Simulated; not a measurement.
# Zn2Te2N4H8, a composed functional: a self-consistent calculation at fixed positions

Program: an electronic-structure code (development build), plane waves with its own PAW datasets. The cell is strained, with displaced atoms. It was generated, and needn't be a real material.

## Input

Lengths are in Å, energies in eV and positions fractional. Keys for the starting density, mixing and convergence are left out.

```yaml
crystal:
  lattice:
    - [4.140206, 0.021821, 0.058607]
    - [0.035689, 6.950445, 0.161002]
    - [-1.011236, 0.162347, 7.14554]
  atoms:
    - { symbol: Zn, position: [0.767408, 0.946319, 0.548884] }
    - { symbol: Zn, position: [0.227748, 0.449662, 0.44693] }
    - { symbol: Te, position: [0.784216, 0.332759, 0.62409] }
    - { symbol: Te, position: [0.232416, 0.826791, 0.370698] }
    - { symbol: "N", position: [0.827284, 0.835346, 0.820392] }
    - { symbol: "N", position: [0.163789, 0.330461, 0.182124] }
    - { symbol: H, position: [0.816428, 0.683542, 0.80736] }
    - { symbol: H, position: [0.179887, 0.191236, 0.202457] }
    - { symbol: H, position: [0.063786, 0.867393, 0.880043] }
    - { symbol: H, position: [0.941593, 0.371788, 0.118239] }
    - { symbol: "N", position: [0.604435, 0.895737, 0.931192] }
    - { symbol: "N", position: [0.395088, 0.406761, 0.064897] }
    - { symbol: H, position: [0.597488, 0.03617, 0.917071] }
    - { symbol: H, position: [0.396065, 0.542494, 0.083568] }
    - { symbol: H, position: [0.762713, 0.879794, 0.058914] }
    - { symbol: H, position: [0.247035, 0.381879, 0.947458] }
kpoints:
  mp_grid: { grid: [5, 3, 3], shift: [0.5, 0.5, 0.5] }
magnetization:
  spin_polarized: false
scf:
  occupations: { method: cold, width: 0.0214 }
  lower_state_search: "off"
hamiltonian:
  pseudopotentials: { kind: paw }
  xc: { exchange: r2scan, correlation: pbe }
basis:
  ecutwfc: 500
```

## Result

- Free energy: -22309.4789 eV per cell, -1394.3424 eV per atom (its zero depends on the PAW datasets)
- Energy extrapolated to zero smearing: -22309.4789 eV per cell
- Valence electrons: 84
- k-points at the start of the run: 23
- Spin: not polarised

Electrons near each atom are the smooth valence density's integral over a sphere (radii in Å: Zn 1.40, Te 1.40, N 1.02, H 0.66). The spheres may overlap, only waves up to 11 Å⁻¹ are summed, and the values aren't ionic charges.

| Atom | Electrons |
|---|---|
| Zn 1 | 11.34 |
| Zn 2 | 11.40 |
| Te 3 | 14.27 |
| Te 4 | 14.27 |
| N 5 | 5.63 |
| N 6 | 5.62 |
| H 7 | 0.88 |
| H 8 | 1.05 |
| H 9 | 0.91 |
| H 10 | 0.99 |
| N 11 | 5.65 |
| N 12 | 5.58 |
| H 13 | 1.06 |
| H 14 | 1.09 |
| H 15 | 0.91 |
| H 16 | 1.01 |

Long-wave Fourier components of the smooth valence density, as its integral over the cell times exp(-iG·r), in electrons:

| h k l | d, Å | Re | Im |
|---|---|---|---|
| 0 0 1 | 7.153 | -23.8 | -0.59 |
| 0 1 0 | 6.944 | -0.68 | 0.69 |
| 0 1 1 | 5.103 | 4.06 | 4.72 |
| 0 1 -1 | 4.871 | -3.40 | -4.37 |
| 1 0 0 | 4.107 | 4.50 | -0.12 |
| 1 0 -1 | 3.774 | 21.7 | -0.56 |
| 0 0 2 | 3.577 | 15.2 | 0.56 |
| 1 1 0 | 3.561 | 2.39 | 13.5 |
| 1 -1 0 | 3.510 | -3.90 | 16.2 |
| 0 2 0 | 3.472 | 1.77 | 43.7 |
| 1 0 1 | 3.382 | -36.7 | 0.15 |
| 1 -1 -1 | 3.329 | 12.1 | -3.47 |
| 1 1 -1 | 3.303 | -10.9 | -1.47 |
| 0 1 2 | 3.242 | -23.2 | 7.59 |

This state isn't known to be the ground state.
